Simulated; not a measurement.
# Mn8Bi8, PBE: a self-consistent calculation at fixed positions

Program: an electronic-structure code (development build), plane waves with its own PAW datasets. The cell is strained, with displaced atoms. It was generated, and needn't be a real material.

## Input

Lengths are in Å, energies in eV and positions fractional. Keys for the starting density, mixing and convergence are left out.

```yaml
crystal:
  lattice:
    - [8.462932, 0.12862, -0.030238]
    - [-4.120078, 7.201118, -0.006788]
    - [-0.021518, -0.018001, 6.005955]
  atoms:
    - { symbol: Mn, position: [0.025768, 0.99509, 0.002915] }
    - { symbol: Mn, position: [0.011921, 0.475139, 0.999918] }
    - { symbol: Mn, position: [0.518626, 0.001826, 0.014298] }
    - { symbol: Mn, position: [0.482436, 0.460218, 0.980804] }
    - { symbol: Mn, position: [0.977614, 0.975365, 0.459128] }
    - { symbol: Mn, position: [0.013633, 0.518399, 0.516546] }
    - { symbol: Mn, position: [0.495791, 0.974178, 0.491909] }
    - { symbol: Mn, position: [0.49983, 0.481274, 0.50202] }
    - { symbol: Bi, position: [0.149801, 0.340575, 0.233316] }
    - { symbol: Bi, position: [0.147265, 0.800789, 0.273435] }
    - { symbol: Bi, position: [0.677985, 0.330736, 0.280254] }
    - { symbol: Bi, position: [0.680201, 0.853428, 0.201092] }
    - { symbol: Bi, position: [0.359794, 0.166464, 0.719482] }
    - { symbol: Bi, position: [0.336416, 0.619738, 0.696952] }
    - { symbol: Bi, position: [0.863921, 0.216765, 0.735731] }
    - { symbol: Bi, position: [0.865014, 0.685856, 0.799019] }
kpoints:
  mp_grid: { grid: [3, 3, 3], shift: [0.5, 0.5, 0.0] }
magnetization:
  spin_polarized: false
scf:
  occupations: { method: fermi_dirac }
  lower_state_search: "off"
hamiltonian:
  pseudopotentials: { kind: paw }
  xc: pbe
basis:
  ecutwfc: 420
```

## Result

- Free energy: -130347.5046 eV per cell, -8146.7190 eV per atom (its zero depends on the PAW datasets)
- Energy extrapolated to zero smearing: -130346.7811 eV per cell
- Valence electrons: 240
- k-points at the start of the run: 14
- Spin: not polarised

Electrons near each atom are the smooth valence density's integral over a sphere (radii in Å: Mn 1.40, Bi 1.40). The spheres may overlap, only waves up to 11 Å⁻¹ are summed, and the values aren't ionic charges.

| Atom | Electrons |
|---|---|
| Mn 1 | 14.31 |
| Mn 2 | 14.62 |
| Mn 3 | 14.22 |
| Mn 4 | 14.21 |
| Mn 5 | 14.21 |
| Mn 6 | 14.62 |
| Mn 7 | 14.23 |
| Mn 8 | 14.39 |
| Bi 9 | 12.95 |
| Bi 10 | 12.95 |
| Bi 11 | 12.86 |
| Bi 12 | 12.94 |
| Bi 13 | 12.93 |
| Bi 14 | 12.96 |
| Bi 15 | 12.94 |
| Bi 16 | 12.89 |

Long-wave Fourier components of the smooth valence density, as the integral over the cell of the density times exp(-iG·r), in electrons:

| h k l | d, Å | Re | Im |
|---|---|---|---|
| 1 0 0 | 7.409 | 6.32 | -1.85 |
| 0 1 0 | 7.263 | -6.44 | -3.76 |
| 1 -1 0 | 7.215 | -4.49 | 1.19 |
| 0 0 1 | 6.006 | -2.53 | -2.92 |
| 1 0 -1 | 4.686 | 1.17 | 8.94 |
| 1 0 1 | 4.645 | 8.38 | 0.93 |
| 0 1 -1 | 4.642 | -1.12 | 7.56 |
| 1 -1 -1 | 4.623 | 3.73 | 0.34 |
| 0 1 1 | 4.615 | 7.27 | -14.2 |
| 1 -1 1 | 4.609 | 9.23 | 3.87 |
| 1 1 0 | 4.259 | -2.36 | 15.8 |
| 2 -1 0 | 4.230 | -1.54 | -1.69 |
| 1 -2 0 | 4.148 | -0.20 | -6.43 |
| 2 0 0 | 3.705 | 64.7 | -0.01 |

This state isn't known to be the ground state. Spin polarisation was switched off, and a magnetic state may lie much lower.
